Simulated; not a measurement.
# Sn8Ho4Rh4, PBEsol: a self-consistent calculation at fixed positions

Program: an electronic-structure code (development build), plane waves with its own PAW datasets. The cell is a known structure type with other elements put in, then strained and with its atoms displaced. It was generated, and needn't be a real material.

## Input

Lengths are in Å, energies in eV and positions fractional. Keys for the starting density, mixing and convergence are left out.

```yaml
crystal:
  lattice:
    - [-0.014418, -0.104617, 9.335519]
    - [4.777549, 0.029001, -0.007136]
    - [2.450832, 8.867334, -4.769246]
  atoms:
    - { symbol: Sn, position: [0.644228, 0.178796, 0.594935] }
    - { symbol: Sn, position: [0.038231, 0.797274, 0.409841] }
    - { symbol: Sn, position: [0.357779, 0.79862, 0.407871] }
    - { symbol: Sn, position: [0.953565, 0.197613, 0.587098] }
    - { symbol: Sn, position: [0.081222, 0.421554, 0.149229] }
    - { symbol: Sn, position: [0.929891, 0.571494, 0.86089] }
    - { symbol: Ho, position: [0.700849, 0.775534, 0.415235] }
    - { symbol: Ho, position: [0.299466, 0.211068, 0.602018] }
    - { symbol: Ho, position: [0.25637, 0.982953, 0.003155] }
    - { symbol: Ho, position: [0.742074, 0.981458, 0.003199] }
    - { symbol: Rh, position: [0.389511, 0.331401, 0.297336] }
    - { symbol: Rh, position: [0.089538, 0.647459, 0.709831] }
    - { symbol: Rh, position: [0.627075, 0.641738, 0.714118] }
    - { symbol: Rh, position: [0.898521, 0.377634, 0.286151] }
    - { symbol: Sn, position: [0.572791, 0.425735, 0.14131] }
    - { symbol: Sn, position: [0.419733, 0.592487, 0.842661] }
kpoints:
  mp_grid: { grid: [3, 4, 2], shift: [0.0, 0.0, 0.0] }
magnetization:
  spin_polarized: false
scf:
  occupations: { method: fermi_dirac }
  lower_state_search: "off"
hamiltonian:
  pseudopotentials: { kind: paw }
  xc: pbesol
basis:
  ecutwfc: 420
```

## Result

- Free energy: -117785.3887 eV per cell, -7361.5868 eV per atom (its zero depends on the PAW datasets)
- Energy extrapolated to zero smearing: -117783.8855 eV per cell
- Valence electrons: 264
- k-points at the start of the run: 14
- Spin: not polarised

Electrons near each atom are the smooth valence density's integral over a sphere (radii in Å: Sn 1.40, Ho 1.40, Rh 1.40). The spheres may overlap, only waves up to 11 Å⁻¹ are summed, and the values aren't ionic charges.

| Atom | Electrons |
|---|---|
| Sn 1 | 12.36 |
| Sn 2 | 12.33 |
| Sn 3 | 12.32 |
| Sn 4 | 12.37 |
| Sn 5 | 12.44 |
| Sn 6 | 12.49 |
| Ho 7 | 18.92 |
| Ho 8 | 18.91 |
| Ho 9 | 18.78 |
| Ho 10 | 18.79 |
| Rh 11 | 16.28 |
| Rh 12 | 16.27 |
| Rh 13 | 16.29 |
| Rh 14 | 16.25 |
| Sn 15 | 12.37 |
| Sn 16 | 12.40 |

Long-wave Fourier components of the smooth valence density, as its integral over the cell times exp(-iG·r), in electrons:

| h k l | d, Å | Re | Im |
|---|---|---|---|
| 0 0 1 | 8.798 | -21.6 | 1.44 |
| 1 0 -1 | 8.323 | -1.93 | -1.32 |
| 1 0 0 | 8.171 | -1.88 | 1.63 |
| 1 0 -2 | 5.017 | 3.76 | 3.03 |
| 1 0 1 | 4.917 | 3.66 | -1.12 |
| 2 0 -1 | 4.667 | -29.1 | -0.37 |
| 0 1 1 | 4.625 | -17.5 | 3.89 |
| 0 1 0 | 4.596 | -17.0 | 5.53 |
| 0 0 2 | 4.399 | 4.23 | -1.92 |
| 1 -1 -1 | 4.258 | -11.8 | 0.07 |
| 1 1 0 | 4.248 | -19.8 | -0.81 |
| 2 0 -2 | 4.161 | -4.47 | -5.52 |
| 2 0 0 | 4.085 | -10.5 | 0.93 |
| 1 -1 -2 | 3.865 | 4.53 | 5.52 |

This state isn't known to be the ground state.
